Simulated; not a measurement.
# Ni6MnO8, PBE +U: a self-consistent calculation at fixed positions

Program: an electronic-structure code (development build), plane waves with its own PAW datasets. The cell is strained, with displaced atoms. It was generated, and needn't be a real material.

## Input

Lengths are in Å, energies in eV and positions fractional. Keys for the starting density, mixing and convergence are left out.

```yaml
crystal:
  lattice:
    - [-0.011599, 4.137955, 4.084326]
    - [4.143188, -0.077853, 4.150579]
    - [4.110259, 4.171279, -0.044924]
  atoms:
    - { symbol: Ni, position: [0.506909, 0.017252, 0.015069] }
    - { symbol: Ni, position: [0.486799, 0.003395, 0.488352] }
    - { symbol: Ni, position: [0.003298, 0.520084, 0.491067] }
    - { symbol: Ni, position: [0.004031, 0.506734, 0.991387] }
    - { symbol: Ni, position: [0.50204, 0.512173, 0.981775] }
    - { symbol: Ni, position: [0.995712, 0.993889, 0.501244] }
    - { symbol: Mn, position: [0.011581, 0.995598, 0.023632] }
    - { symbol: O, position: [0.238866, 0.253598, 0.245669] }
    - { symbol: O, position: [0.750595, 0.766769, 0.750543] }
    - { symbol: O, position: [0.781998, 0.22297, 0.250407] }
    - { symbol: O, position: [0.227219, 0.776825, 0.234336] }
    - { symbol: O, position: [0.221133, 0.768343, 0.771326] }
    - { symbol: O, position: [0.774345, 0.235726, 0.763666] }
    - { symbol: O, position: [0.234334, 0.21717, 0.788629] }
    - { symbol: O, position: [0.773679, 0.777788, 0.208807] }
kpoints:
  mp_grid: { grid: [4, 4, 4], shift: [0.0, 0.0, 0.0] }
magnetization:
  spin_polarized: true
scf:
  occupations: { method: gaussian, width: 0.1218 }
hamiltonian:
  pseudopotentials: { kind: paw }
  xc: pbe
  hubbard:
    projectors: all-electron-ortho-atomic
    sites:
      - { species: Mn, l: d, u: 4.92, j: 0.88 }
      - { species: Ni, l: d, u: 6.71, j: 0.71 }
basis:
  ecutwfc: 420
```

## Result

- Free energy: -43460.8896 eV per cell, -2897.3926 eV per atom (its zero depends on the PAW datasets)
- Energy extrapolated to zero smearing: -43460.8896 eV per cell
- Valence electrons: 171
- k-points at the start of the run: 36
- Spin: collinear
- Total spin moment of the cell: about -3.0 μB

Electrons near each atom are the smooth valence density's integral over a sphere (radii in Å: Ni 1.38, Mn 1.40, O 0.95). The spheres may overlap, only waves up to 11 Å⁻¹ are summed, and the values aren't ionic charges. The spin moments are the program's own, from other spheres that don't overlap.

| Atom | Electrons | Spin moment, μB |
|---|---|---|
| Ni 1 | 17.92 | 1.64 |
| Ni 2 | 17.51 | -1.68 |
| Ni 3 | 17.51 | -1.67 |
| Ni 4 | 17.81 | 1.66 |
| Ni 5 | 17.47 | -1.68 |
| Ni 6 | 17.98 | 1.64 |
| Mn 7 | 16.05 | -2.44 |
| O 8 | 5.77 | 0.00 |
| O 9 | 5.75 | -0.01 |
| O 10 | 5.74 | 0.01 |
| O 11 | 5.80 | -0.02 |
| O 12 | 5.74 | 0.00 |
| O 13 | 5.71 | 0.03 |
| O 14 | 5.75 | -0.01 |
| O 15 | 5.78 | -0.01 |

Long-wave Fourier components of the smooth valence density, as its integral over the cell times exp(-iG·r), in electrons:

| h k l | d, Å | Re | Im |
|---|---|---|---|
| 0 1 0 | 4.865 | 18.1 | 2.72 |
| 0 0 1 | 4.814 | 16.8 | -2.56 |
| 1 0 0 | 4.764 | 17.9 | -1.62 |
| 1 1 1 | 4.746 | 13.5 | 1.83 |
| 1 0 1 | 4.192 | -18.5 | -1.58 |
| 1 1 0 | 4.139 | -17.5 | 3.84 |
| 0 1 1 | 4.132 | -18.5 | -6.69 |
| 0 1 -1 | 2.985 | -15.6 | 4.17 |
| 1 -1 0 | 2.959 | -15.7 | -3.71 |
| 1 2 1 | 2.932 | -15.2 | 4.67 |
| 1 1 2 | 2.928 | -16.0 | 2.09 |
| 1 0 -1 | 2.917 | -15.5 | 1.25 |
| 2 1 1 | 2.907 | -16.8 | -11.4 |
| 1 -1 1 | 2.549 | 10.1 | 3.43 |

This state isn't known to be the ground state.
